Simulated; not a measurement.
# Sn2Nb6, PBE: a self-consistent calculation at fixed positions

Program: an electronic-structure code (development build), plane waves with its own PAW datasets. The cell is strained, with displaced atoms. It was generated, and needn't be a real material.

## Input

Lengths are in Å, energies in eV and positions fractional. Keys for the starting density, mixing and convergence are left out.

```yaml
crystal:
  lattice:
    - [5.297869, 0.004089, 0.111037]
    - [0.004089, 5.23309, 0.030173]
    - [0.111037, 0.030173, 5.206006]
  atoms:
    - { symbol: Sn, position: [0.017498, 0.009493, 0.008789] }
    - { symbol: Sn, position: [0.503326, 0.468097, 0.505312] }
    - { symbol: Nb, position: [0.244413, 0.004318, 0.521343] }
    - { symbol: Nb, position: [0.494473, 0.772285, 0.008407] }
    - { symbol: Nb, position: [0.735906, 0.016825, 0.483716] }
    - { symbol: Nb, position: [0.505788, 0.245536, 0.994005] }
    - { symbol: Nb, position: [0.989989, 0.518741, 0.740648] }
    - { symbol: Nb, position: [0.998987, 0.503191, 0.237188] }
kpoints:
  mp_grid: { grid: [4, 4, 4], shift: [0.5, 0.0, 0.0] }
magnetization:
  spin_polarized: false
scf:
  occupations: { method: fermi_dirac }
  lower_state_search: "off"
hamiltonian:
  pseudopotentials: { kind: paw }
  xc: pbe
basis:
  ecutwfc: 420
```

## Result

- Free energy: -39362.8458 eV per cell, -4920.3557 eV per atom (its zero depends on the PAW datasets)
- Energy extrapolated to zero smearing: -39362.7127 eV per cell
- Valence electrons: 106
- k-points at the start of the run: 32
- Spin: not polarised

Electrons near each atom are the smooth valence density's integral over a sphere (radii in Å: Sn 1.40, Nb 1.40). The spheres may overlap, only waves up to 11 Å⁻¹ are summed, and the values aren't ionic charges.

| Atom | Electrons |
|---|---|
| Sn 1 | 12.69 |
| Sn 2 | 12.68 |
| Nb 3 | 11.54 |
| Nb 4 | 11.52 |
| Nb 5 | 11.54 |
| Nb 6 | 11.59 |
| Nb 7 | 11.51 |
| Nb 8 | 11.52 |

Long-wave Fourier components of the smooth valence density, as its integral over the cell times exp(-iG·r), in electrons:

| h k l | d, Å | Re | Im |
|---|---|---|---|
| 1 0 0 | 5.294 | -0.64 | -0.32 |
| 0 1 0 | 5.233 | 1.99 | -3.02 |
| 0 0 1 | 5.202 | 0.33 | -0.06 |
| 1 0 1 | 3.792 | 4.48 | -1.92 |
| 1 1 0 | 3.724 | 1.56 | 0.73 |
| 1 -1 0 | 3.720 | -0.80 | -4.62 |
| 0 1 1 | 3.711 | 3.54 | 1.75 |
| 0 1 -1 | 3.668 | 3.71 | 2.90 |
| 1 0 -1 | 3.635 | 1.65 | -0.66 |
| 1 1 1 | 3.084 | -0.41 | -3.07 |
| 1 -1 1 | 3.057 | 2.64 | 1.62 |
| 1 -1 -1 | 2.995 | -4.02 | 1.28 |
| 1 1 -1 | 2.975 | -1.58 | -2.70 |
| 2 0 0 | 2.647 | 26.1 | -2.52 |

This state isn't known to be the ground state.
